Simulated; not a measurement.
# InNDy3TbGe2Ag2, a composed functional: a self-consistent calculation at fixed positions

Program: an electronic-structure code (development build), plane waves with its own PAW datasets. The cell is a stack of two films. It was generated, and needn't be a real material.

## Input

Lengths are in Å, energies in eV and positions fractional. Keys for the starting density, mixing and convergence are left out.

```yaml
crystal:
  lattice:
    - [4.732226, 0.059398, -0.004244]
    - [0.059398, 4.589277, -0.043905]
    - [-0.010084, -0.104309, 11.120872]
  atoms:
    - { symbol: In, position: [0.035214, 0.057575, 0.369761] }
    - { symbol: "N", position: [0.531136, 0.553415, 0.104293] }
    - { symbol: Dy, position: [0.012248, 0.560056, 0.123884] }
    - { symbol: Dy, position: [0.540487, 0.052175, 0.118589] }
    - { symbol: Dy, position: [0.56642, 0.623222, 0.374603] }
    - { symbol: Tb, position: [0.487877, 0.230173, 0.659504] }
    - { symbol: Ge, position: [0.031682, 0.744921, 0.787151] }
    - { symbol: Ge, position: [0.041289, 0.761563, 0.555837] }
    - { symbol: Ag, position: [0.499102, 0.76099, 0.903422] }
    - { symbol: Ag, position: [0.039294, 0.214773, 0.895862] }
kpoints:
  mp_grid: { grid: [4, 4, 2], shift: [0.5, 0.0, 0.5] }
magnetization:
  spin_polarized: false
scf:
  occupations: { method: fermi_dirac, width: 0.0979 }
  lower_state_search: "off"
hamiltonian:
  pseudopotentials: { kind: paw }
  xc:
    exchange: { pbe: { weight: 1.0, kappa: 1.041, mu: 0.2433 } }
    correlation: pbe
basis:
  ecutwfc: 420
```

## Result

- Free energy: -71739.8656 eV per cell, -7173.9866 eV per atom (its zero depends on the PAW datasets)
- Energy extrapolated to zero smearing: -71738.3573 eV per cell
- Valence electrons: 163
- k-points at the start of the run: 16
- Spin: not polarised

Electrons near each atom are the smooth valence density's integral over a sphere (radii in Å: In 1.40, N 1.02, Dy 1.40, Tb 1.40, Ge 1.40, Ag 1.40). The spheres may overlap, only waves up to 11 Å⁻¹ are summed, and the values aren't ionic charges.

| Atom | Electrons |
|---|---|
| In 1 | 11.59 |
| N 2 | 4.80 |
| Dy 3 | 18.00 |
| Dy 4 | 18.07 |
| Dy 5 | 17.87 |
| Tb 6 | 16.73 |
| Ge 7 | 12.97 |
| Ge 8 | 12.95 |
| Ag 9 | 18.10 |
| Ag 10 | 18.12 |

Long-wave Fourier components of the smooth valence density, as its integral over the cell times exp(-iG·r), in electrons:

| h k l | d, Å | Re | Im |
|---|---|---|---|
| 0 0 1 | 11.119 | 19.9 | 2.71 |
| 0 0 2 | 5.560 | 3.90 | 4.35 |
| 1 0 0 | 4.731 | -1.06 | -2.53 |
| 0 1 0 | 4.588 | 1.12 | 18.8 |
| 1 0 -1 | 4.356 | -12.5 | -8.39 |
| 1 0 1 | 4.351 | 11.1 | 7.39 |
| 0 1 -1 | 4.269 | -3.35 | -11.5 |
| 0 1 1 | 4.213 | 4.61 | 4.34 |
| 0 0 3 | 3.707 | -11.4 | -11.1 |
| 1 0 -2 | 3.606 | -0.78 | -8.94 |
| 1 0 2 | 3.600 | 1.33 | 8.60 |
| 0 1 -2 | 3.572 | 15.2 | 2.38 |
| 0 1 2 | 3.506 | -13.5 | 8.77 |
| 1 1 0 | 3.336 | -7.16 | -0.67 |

This state isn't known to be the ground state.
